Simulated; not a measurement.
# Ru2Ce2F2, a composed functional: a self-consistent calculation at fixed positions

Program: an electronic-structure code (development build), plane waves with its own PAW datasets. The cell is a known structure type with other elements put in, then strained and with its atoms displaced. It was generated, and needn't be a real material.

## Input

Lengths are in Å, energies in eV and positions fractional. Keys for the starting density, mixing and convergence are left out.

```yaml
crystal:
  lattice:
    - [4.132039, 0.006946, 0.015506]
    - [0.006946, 3.977748, 0.058624]
    - [0.025471, 0.096296, 6.509294]
  atoms:
    - { symbol: Ru, position: [0.733365, 0.275726, 0.982739] }
    - { symbol: Ru, position: [0.240624, 0.708967, 0.967605] }
    - { symbol: Ce, position: [0.243198, 0.273495, 0.669629] }
    - { symbol: Ce, position: [0.763136, 0.76497, 0.311469] }
    - { symbol: F, position: [0.243798, 0.259854, 0.156078] }
    - { symbol: F, position: [0.721764, 0.785771, 0.854427] }
kpoints:
  mp_grid: { grid: [4, 5, 3], shift: [0.5, 0.0, 0.0] }
magnetization:
  spin_polarized: false
scf:
  occupations: { method: cold, width: 0.043 }
  lower_state_search: standard
hamiltonian:
  pseudopotentials: { kind: paw }
  xc: { exchange: r2scan, correlation: pbesol }
basis:
  ecutwfc: 500
```

## Result

- Free energy: -26615.2408 eV per cell, -4435.8735 eV per atom (its zero depends on the PAW datasets)
- Energy extrapolated to zero smearing: -26615.2404 eV per cell
- Valence electrons: 70
- k-points at the start of the run: 30
- Spin: not polarised

Electrons near each atom are the smooth valence density's integral over a sphere (radii in Å: Ru 1.40, Ce 1.40, F 0.96). The spheres may overlap, only waves up to 11 Å⁻¹ are summed, and the values aren't ionic charges.

| Atom | Electrons |
|---|---|
| Ru 1 | 15.33 |
| Ru 2 | 15.38 |
| Ce 3 | 9.56 |
| Ce 4 | 9.43 |
| F 5 | 6.75 |
| F 6 | 6.80 |

Long-wave Fourier components of the smooth valence density, as its integral over the cell times exp(-iG·r), in electrons:

| h k l | d, Å | Re | Im |
|---|---|---|---|
| 0 0 1 | 6.507 | 27.7 | 3.72 |
| 1 0 0 | 4.132 | -0.48 | -0.25 |
| 0 1 0 | 3.976 | -4.42 | -0.47 |
| 1 0 1 | 3.500 | 0.97 | -0.23 |
| 1 0 -1 | 3.476 | -3.43 | 2.16 |
| 0 1 1 | 3.438 | -3.75 | -0.32 |
| 0 1 -1 | 3.349 | -3.36 | 1.02 |
| 0 0 2 | 3.253 | 9.49 | 5.80 |
| 1 1 0 | 2.870 | -0.49 | 3.93 |
| 1 -1 0 | 2.861 | 0.10 | 2.79 |
| 1 1 1 | 2.652 | 13.3 | 4.94 |
| 1 -1 -1 | 2.634 | -11.9 | 3.94 |
| 1 -1 1 | 2.603 | -15.3 | -2.78 |
| 1 1 -1 | 2.600 | 13.6 | -1.01 |

This state isn't known to be the ground state.
